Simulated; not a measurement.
# Tm, r2SCAN: a self-consistent calculation at fixed positions

Program: an electronic-structure code (development build), plane waves with its own PAW datasets. The system is an isolated atom, molecule or cluster in a periodic box.

## Input

Lengths are in Å, energies in eV and positions fractional. Keys for the starting density, mixing and convergence are left out.

```yaml
crystal:
  lattice:
    - [8.686657, 0.0, 0.0]
    - [0.0, 9.132952, 0.0]
    - [0.0, 0.0, 9.166538]
  atoms:
    - { symbol: Tm, position: [0.5, 0.5, 0.5], spin: 1.0 }
kpoints:
  mp_grid: { grid: [1, 1, 1], shift: [0.0, 0.0, 0.0] }
magnetization:
  spin_polarized: true
scf:
  occupations: { method: gaussian, width: 0.013 }
hamiltonian:
  pseudopotentials: { kind: paw }
  xc: r2scan
basis:
  ecutwfc: 500
```

## Result

- Free energy: -12920.5758 eV per cell, -12920.5758 eV per atom (its zero depends on the PAW datasets)
- Energy extrapolated to zero smearing: -12920.5758 eV per cell
- Valence electrons: 23
- k-points at the start of the run: 1 (the crystal's symmetry wasn't imposed)
- Spin: collinear
- Total spin moment of the cell: about 1.0 μB

Electrons near each atom are the smooth valence density's integral over a sphere (radii in Å: Tm 1.40). The spheres may overlap, only waves up to 11 Å⁻¹ are summed, and the values aren't ionic charges. The spin moments are the program's own, from other spheres that don't overlap.

| Atom | Electrons | Spin moment, μB |
|---|---|---|
| Tm 1 | 20.75 | 1.00 |

Long-wave Fourier components of the smooth valence density, as its integral over the cell times exp(-iG·r), in electrons:

| h k l | d, Å | Re | Im |
|---|---|---|---|
| 0 0 1 | 9.166 | -21.7 | 0.00 |
| 0 1 0 | 9.133 | -21.6 | 0.00 |
| 1 0 0 | 8.687 | -21.5 | 0.00 |
| 0 1 1 | 6.470 | 20.6 | 0.00 |
| 0 1 -1 | 6.470 | 20.6 | 0.00 |
| 1 0 1 | 6.305 | 20.5 | 0.00 |
| 1 0 -1 | 6.305 | 20.5 | 0.00 |
| 1 1 0 | 6.294 | 20.5 | 0.00 |
| 1 -1 0 | 6.294 | 20.5 | 0.00 |
| 1 1 1 | 5.189 | -19.6 | 0.00 |
| 1 1 -1 | 5.189 | -19.6 | 0.00 |
| 1 -1 1 | 5.189 | -19.6 | 0.00 |
| 1 -1 -1 | 5.189 | -19.6 | 0.00 |
| 0 0 2 | 4.583 | 18.9 | 0.00 |

This state isn't known to be the ground state.
